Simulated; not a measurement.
# In3Al12, PBEsol: a self-consistent calculation at fixed positions

Program: an electronic-structure code (development build), plane waves with its own PAW datasets. The cell is a known structure type with other elements put in, at an estimated volume. It was generated, and needn't be a real material.

## Input

Lengths are in Å, energies in eV and positions fractional. Keys for the starting density, mixing and convergence are left out.

```yaml
crystal:
  lattice:
    - [5.433096, 0.0, 0.0]
    - [2.716548, -9.171919, 0.0]
    - [0.967926, 0.0, -5.296179]
  atoms:
    - { symbol: In, position: [0.28855, 0.2735, 0.1911] }
    - { symbol: In, position: [0.56205, 0.7265, 0.1911] }
    - { symbol: Al, position: [0.2655, 0.0, 0.0048] }
    - { symbol: In, position: [0.7728, 0.0, 0.8505] }
    - { symbol: Al, position: [0.6177, 0.0, 0.3647] }
    - { symbol: Al, position: [0.8149, 0.2366, 0.0771] }
    - { symbol: Al, position: [0.0515, 0.7634, 0.0771] }
    - { symbol: Al, position: [0.4526, 0.2454, 0.6757] }
    - { symbol: Al, position: [0.698, 0.7546, 0.6757] }
    - { symbol: Al, position: [0.0236, 0.153, 0.5442] }
    - { symbol: Al, position: [0.1766, 0.847, 0.5442] }
    - { symbol: Al, position: [0.8379, 0.4672, 0.4379] }
    - { symbol: Al, position: [0.3051, 0.5328, 0.4379] }
    - { symbol: Al, position: [0.9929, 0.4924, 0.924] }
    - { symbol: Al, position: [0.4853, 0.5076, 0.924] }
kpoints:
  mp_grid: { grid: [4, 2, 4], shift: [0.0, 0.0, 0.0] }
magnetization:
  spin_polarized: false
scf:
  occupations: { method: fermi_dirac }
  lower_state_search: "off"
hamiltonian:
  pseudopotentials: { kind: paw }
  xc: pbesol
basis:
  ecutwfc: 420
```

## Result

- Free energy: -22866.0462 eV per cell, -1524.4031 eV per atom (its zero depends on the PAW datasets)
- Energy extrapolated to zero smearing: -22865.9301 eV per cell
- Valence electrons: 75
- k-points at the start of the run: 20
- Spin: not polarised

Electrons near each atom are the smooth valence density's integral over a sphere (radii in Å: In 1.40, Al 1.40). The spheres may overlap, only waves up to 11 Å⁻¹ are summed, and the values aren't ionic charges.

| Atom | Electrons |
|---|---|
| In 1 | 11.82 |
| In 2 | 11.82 |
| Al 3 | 2.05 |
| In 4 | 11.93 |
| Al 5 | 2.06 |
| Al 6 | 2.09 |
| Al 7 | 2.09 |
| Al 8 | 2.06 |
| Al 9 | 2.06 |
| Al 10 | 2.13 |
| Al 11 | 2.13 |
| Al 12 | 2.07 |
| Al 13 | 2.06 |
| Al 14 | 2.12 |
| Al 15 | 2.12 |

Long-wave Fourier components of the smooth valence density, as its integral over the cell times exp(-iG·r), in electrons:

| h k l | d, Å | Re | Im |
|---|---|---|---|
| 0 1 0 | 9.172 | 7.06 | 0.00 |
| 0 0 1 | 5.296 | 12.6 | -9.85 |
| 1 0 0 | 5.131 | -9.25 | 3.76 |
| 1 1 0 | 5.131 | -9.25 | 3.76 |
| 0 1 1 | 4.587 | 3.93 | 9.83 |
| 0 1 -1 | 4.587 | 3.93 | -9.83 |
| 0 2 0 | 4.586 | -7.37 | 0.00 |
| 1 0 1 | 4.051 | -14.5 | 13.5 |
| 1 1 1 | 4.051 | -14.6 | 13.5 |
| 1 2 0 | 4.024 | 14.1 | 15.0 |
| 1 -1 0 | 4.024 | 14.1 | 15.0 |
| 0 2 1 | 3.467 | -0.66 | 20.6 |
| 0 2 -1 | 3.467 | -0.66 | -20.6 |
| 1 2 1 | 3.436 | 4.59 | -2.96 |

This state isn't known to be the ground state.
